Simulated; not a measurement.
# NClZn2, PBE: a self-consistent calculation at fixed positions

Program: an electronic-structure code (development build), plane waves with its own PAW datasets. The cell is a known structure type with other elements put in, then strained and with its atoms displaced. It was generated, and needn't be a real material.

## Input

Lengths are in Å, energies in eV and positions fractional. Keys for the starting density, mixing and convergence are left out.

```yaml
crystal:
  lattice:
    - [1.690816, 2.945287, 0.001715]
    - [-1.692272, 2.946127, -0.007195]
    - [0.016447, -1.969472, 6.095442]
  atoms:
    - { symbol: "N", position: [0.528776, 0.501333, 0.502812] }
    - { symbol: Cl, position: [0.109839, 0.887548, 0.046836] }
    - { symbol: Zn, position: [0.283392, 0.152267, 0.676181] }
    - { symbol: Zn, position: [0.808715, 0.761896, 0.337507] }
kpoints:
  mp_grid: { grid: [6, 6, 3], shift: [0.5, 0.0, 0.5] }
magnetization:
  spin_polarized: false
scf:
  occupations: { method: fermi_dirac }
  lower_state_search: "off"
hamiltonian:
  pseudopotentials: { kind: paw }
  xc: pbe
basis:
  ecutwfc: 420
```

## Result

- Free energy: -8102.0172 eV per cell, -2025.5043 eV per atom (its zero depends on the PAW datasets)
- Energy extrapolated to zero smearing: -8102.0170 eV per cell
- Valence electrons: 36
- k-points at the start of the run: 54
- Spin: not polarised

Electrons near each atom are the smooth valence density's integral over a sphere (radii in Å: N 1.02, Cl 1.28, Zn 1.40). The spheres may overlap, only waves up to 11 Å⁻¹ are summed, and the values aren't ionic charges.

| Atom | Electrons |
|---|---|
| N 1 | 4.73 |
| Cl 2 | 6.23 |
| Zn 3 | 11.09 |
| Zn 4 | 11.20 |

Long-wave Fourier components of the smooth valence density, as its integral over the cell times exp(-iG·r), in electrons:

| h k l | d, Å | Re | Im |
|---|---|---|---|
| 0 0 1 | 6.093 | -9.40 | -1.21 |
| 0 0 2 | 3.047 | -2.35 | -1.40 |
| 1 1 -1 | 2.909 | 1.24 | 1.61 |
| 1 0 0 | 2.898 | 0.53 | -1.88 |
| 0 1 0 | 2.895 | 4.52 | 3.70 |
| 1 1 0 | 2.802 | -8.35 | -0.28 |
| 0 1 -1 | 2.798 | -10.2 | -2.21 |
| 1 0 -1 | 2.790 | -8.12 | 1.84 |
| 1 1 -2 | 2.478 | 17.2 | 1.83 |
| 1 0 1 | 2.473 | 15.9 | -6.69 |
| 0 1 1 | 2.463 | 14.6 | 3.11 |
| 0 1 -2 | 2.295 | 6.37 | 5.05 |
| 1 1 1 | 2.292 | 11.0 | -0.77 |
| 1 0 -2 | 2.284 | 10.8 | -2.18 |

This state isn't known to be the ground state.
